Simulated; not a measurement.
# Rb3Au3Sb2, PBE: a self-consistent calculation at fixed positions

Program: an electronic-structure code (development build), plane waves with its own PAW datasets. The cell is a known structure type with other elements put in, then strained and with its atoms displaced. It was generated, and needn't be a real material.

## Input

Lengths are in Å, energies in eV and positions fractional. Keys for the starting density, mixing and convergence are left out.

```yaml
crystal:
  lattice:
    - [6.447744, 0.050449, -0.021606]
    - [-3.180182, 5.611986, 0.004925]
    - [-3.234314, 1.845991, 7.366399]
  atoms:
    - { symbol: Rb, position: [0.511948, 0.517791, 0.50348] }
    - { symbol: Au, position: [0.472629, 0.013897, 0.985803] }
    - { symbol: Au, position: [0.994615, 0.450471, 0.951169] }
    - { symbol: Au, position: [0.498398, 0.542351, 0.995431] }
    - { symbol: Sb, position: [0.242602, 0.738862, 0.767878] }
    - { symbol: Sb, position: [0.745263, 0.246312, 0.250756] }
    - { symbol: Rb, position: [0.102857, 0.924607, 0.248156] }
    - { symbol: Rb, position: [0.924234, 0.082892, 0.763335] }
kpoints:
  mp_grid: { grid: [4, 4, 3], shift: [0.0, 0.5, 0.0] }
magnetization:
  spin_polarized: false
scf:
  occupations: { method: fermi_dirac }
  lower_state_search: "off"
hamiltonian:
  pseudopotentials: { kind: paw }
  xc: pbe
basis:
  ecutwfc: 420
```

## Result

- Free energy: -62220.6149 eV per cell, -7777.5769 eV per atom (its zero depends on the PAW datasets)
- Energy extrapolated to zero smearing: -62220.6142 eV per cell
- Valence electrons: 114
- k-points at the start of the run: 24
- Spin: not polarised

Electrons near each atom are the smooth valence density's integral over a sphere (radii in Å: Rb 1.40, Au 1.40, Sb 1.40). The spheres may overlap, only waves up to 11 Å⁻¹ are summed, and the values aren't ionic charges.

| Atom | Electrons |
|---|---|
| Rb 1 | 7.44 |
| Au 2 | 17.91 |
| Au 3 | 18.05 |
| Au 4 | 17.97 |
| Sb 5 | 13.73 |
| Sb 6 | 13.16 |
| Rb 7 | 7.47 |
| Rb 8 | 7.49 |

Long-wave Fourier components of the smooth valence density, as its integral over the cell times exp(-iG·r), in electrons:

| h k l | d, Å | Re | Im |
|---|---|---|---|
| 0 0 1 | 7.357 | 46.1 | 7.33 |
| 0 1 0 | 5.464 | -10.3 | -1.70 |
| 1 0 0 | 5.450 | -11.1 | -2.82 |
| 1 -1 -1 | 5.397 | -9.40 | 9.36 |
| 1 0 -1 | 5.032 | -26.8 | -8.36 |
| 0 1 1 | 5.016 | -23.8 | -6.42 |
| 1 -1 0 | 4.955 | -26.8 | 4.62 |
| 0 1 -1 | 3.947 | 8.27 | 3.30 |
| 1 0 1 | 3.929 | 7.09 | 0.20 |
| 1 -1 -2 | 3.926 | 13.2 | 15.7 |
| 0 0 2 | 3.679 | 12.5 | 14.1 |
| 1 0 -2 | 3.487 | -30.2 | -6.66 |
| 0 1 2 | 3.472 | -22.0 | -4.89 |
| 1 -1 1 | 3.449 | -27.1 | -0.11 |

This state isn't known to be the ground state.
